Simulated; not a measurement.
# CuAu, PBE: a self-consistent calculation at fixed positions

Program: an electronic-structure code (development build), plane waves with its own PAW datasets. The cell is a known structure type with other elements put in, at an estimated volume. It was generated, and needn't be a real material.

## Input

Lengths are in Å, energies in eV and positions fractional. Keys for the starting density, mixing and convergence are left out.

```yaml
crystal:
  lattice:
    - [3.165946, 0.0, 0.0]
    - [0.0, 3.165946, 0.0]
    - [0.0, 0.0, 3.165946]
  atoms:
    - { symbol: Cu, position: [0.0, 0.0, 0.0] }
    - { symbol: Au, position: [0.5, 0.5, 0.5] }
kpoints:
  mp_grid: { grid: [6, 6, 6], shift: [0.0, 0.0, 0.0] }
magnetization:
  spin_polarized: false
scf:
  occupations: { method: fermi_dirac }
  lower_state_search: "off"
hamiltonian:
  pseudopotentials: { kind: paw }
  xc: pbe
basis:
  ecutwfc: 420
```

## Result

- Free energy: -19774.5849 eV per cell, -9887.2925 eV per atom (its zero depends on the PAW datasets)
- Energy extrapolated to zero smearing: -19774.5739 eV per cell
- Valence electrons: 38
- k-points at the start of the run: 20
- Spin: not polarised

Electrons near each atom are the smooth valence density's integral over a sphere (radii in Å: Cu 1.40, Au 1.40). The spheres may overlap, only waves up to 11 Å⁻¹ are summed, and the values aren't ionic charges.

| Atom | Electrons |
|---|---|
| Cu 1 | 18.50 |
| Au 2 | 17.82 |

Long-wave Fourier components of the smooth valence density, as its integral over the cell times exp(-iG·r), in electrons:

| h k l | d, Å | Re | Im |
|---|---|---|---|
| 0 0 1 | 3.166 | 2.65 | 0.00 |
| 0 1 0 | 3.166 | 2.65 | 0.00 |
| 1 0 0 | 3.166 | 2.65 | 0.00 |
| 0 1 1 | 2.239 | 20.7 | 0.00 |
| 0 1 -1 | 2.239 | 20.7 | 0.00 |
| 1 0 1 | 2.239 | 20.7 | 0.00 |
| 1 0 -1 | 2.239 | 20.7 | 0.00 |
| 1 1 0 | 2.239 | 20.7 | 0.00 |
| 1 -1 0 | 2.239 | 20.7 | 0.00 |
| 1 1 1 | 1.828 | 4.59 | 0.00 |
| 1 1 -1 | 1.828 | 4.59 | 0.00 |
| 1 -1 1 | 1.828 | 4.59 | 0.00 |
| 1 -1 -1 | 1.828 | 4.59 | 0.00 |
| 0 0 2 | 1.583 | 13.6 | 0.00 |

This state isn't known to be the ground state.
